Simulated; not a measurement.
# Ag5Ba2LaS6, a composed functional: a self-consistent calculation at fixed positions

Program: an electronic-structure code (development build), plane waves with its own PAW datasets. The cell is strained, with displaced atoms. It was generated, and needn't be a real material.

## Input

Lengths are in Å, energies in eV and positions fractional. Keys for the starting density, mixing and convergence are left out.

```yaml
crystal:
  lattice:
    - [0.031932, 4.178651, -0.089365]
    - [6.886937, -2.036815, -0.154242]
    - [1.252858, 0.243212, -10.83711]
  atoms:
    - { symbol: Ag, position: [0.071329, 0.050619, 0.737004] }
    - { symbol: Ag, position: [0.005975, 0.97497, 0.238838] }
    - { symbol: Ag, position: [0.059593, 0.0247, 0.000785] }
    - { symbol: Ba, position: [0.221746, 0.497025, 0.305759] }
    - { symbol: Ba, position: [0.729523, 0.516027, 0.707085] }
    - { symbol: La, position: [0.530877, 0.005995, 0.502884] }
    - { symbol: S, position: [0.134279, 0.280178, 0.901874] }
    - { symbol: S, position: [0.866974, 0.682953, 0.092789] }
    - { symbol: S, position: [0.13597, 0.253193, 0.555793] }
    - { symbol: S, position: [0.848556, 0.766602, 0.446769] }
    - { symbol: Ag, position: [0.429503, 0.703859, 0.955001] }
    - { symbol: Ag, position: [0.702207, 0.341316, 0.035293] }
    - { symbol: S, position: [0.410304, 0.853459, 0.741083] }
    - { symbol: S, position: [0.595813, 0.163065, 0.248542] }
kpoints:
  mp_grid: { grid: [5, 3, 2], shift: [0.5, 0.5, 0.0] }
magnetization:
  spin_polarized: false
scf:
  occupations: { method: fermi_dirac }
  lower_state_search: "off"
hamiltonian:
  pseudopotentials: { kind: paw }
  xc: { exchange: b88, correlation: pbe }
basis:
  ecutwfc: 420
```

## Result

- Free energy: -61709.9222 eV per cell, -4407.8516 eV per atom (its zero depends on the PAW datasets)
- Energy extrapolated to zero smearing: -61709.9219 eV per cell
- Valence electrons: 162
- k-points at the start of the run: 16
- Spin: not polarised

Electrons near each atom are the smooth valence density's integral over a sphere (radii in Å: Ag 1.40, Ba 1.40, La 1.40, S 1.32). The spheres may overlap, only waves up to 11 Å⁻¹ are summed, and the values aren't ionic charges.

| Atom | Electrons |
|---|---|
| Ag 1 | 18.41 |
| Ag 2 | 18.22 |
| Ag 3 | 18.66 |
| Ba 4 | 7.37 |
| Ba 5 | 7.38 |
| La 6 | 8.38 |
| S 7 | 5.99 |
| S 8 | 5.44 |
| S 9 | 5.56 |
| S 10 | 5.49 |
| Ag 11 | 18.09 |
| Ag 12 | 18.15 |
| S 13 | 5.58 |
| S 14 | 5.47 |

Long-wave Fourier components of the smooth valence density, as the integral over the cell of the density times exp(-iG·r), in electrons:

| h k l | d, Å | Re | Im |
|---|---|---|---|
| 0 0 1 | 10.789 | 36.5 | 1.61 |
| 0 1 0 | 6.834 | 32.8 | -3.75 |
| 0 1 1 | 6.187 | -4.06 | 0.10 |
| 0 1 -1 | 5.433 | -3.45 | -1.27 |
| 0 0 2 | 5.395 | 10.8 | -3.39 |
| 0 1 2 | 4.564 | -26.5 | -3.13 |
| 1 0 0 | 4.004 | 22.1 | -3.03 |
| 1 -1 0 | 3.983 | 29.5 | -3.70 |
| 0 1 -2 | 3.967 | -4.42 | 4.04 |
| 1 0 1 | 3.859 | 12.4 | -3.79 |
| 1 -1 -1 | 3.737 | 11.8 | -6.05 |
| 1 -1 1 | 3.735 | -0.36 | 0.80 |
| 1 0 -1 | 3.656 | -8.57 | 7.44 |
| 0 0 3 | 3.596 | 32.3 | 1.35 |

This state isn't known to be the ground state.
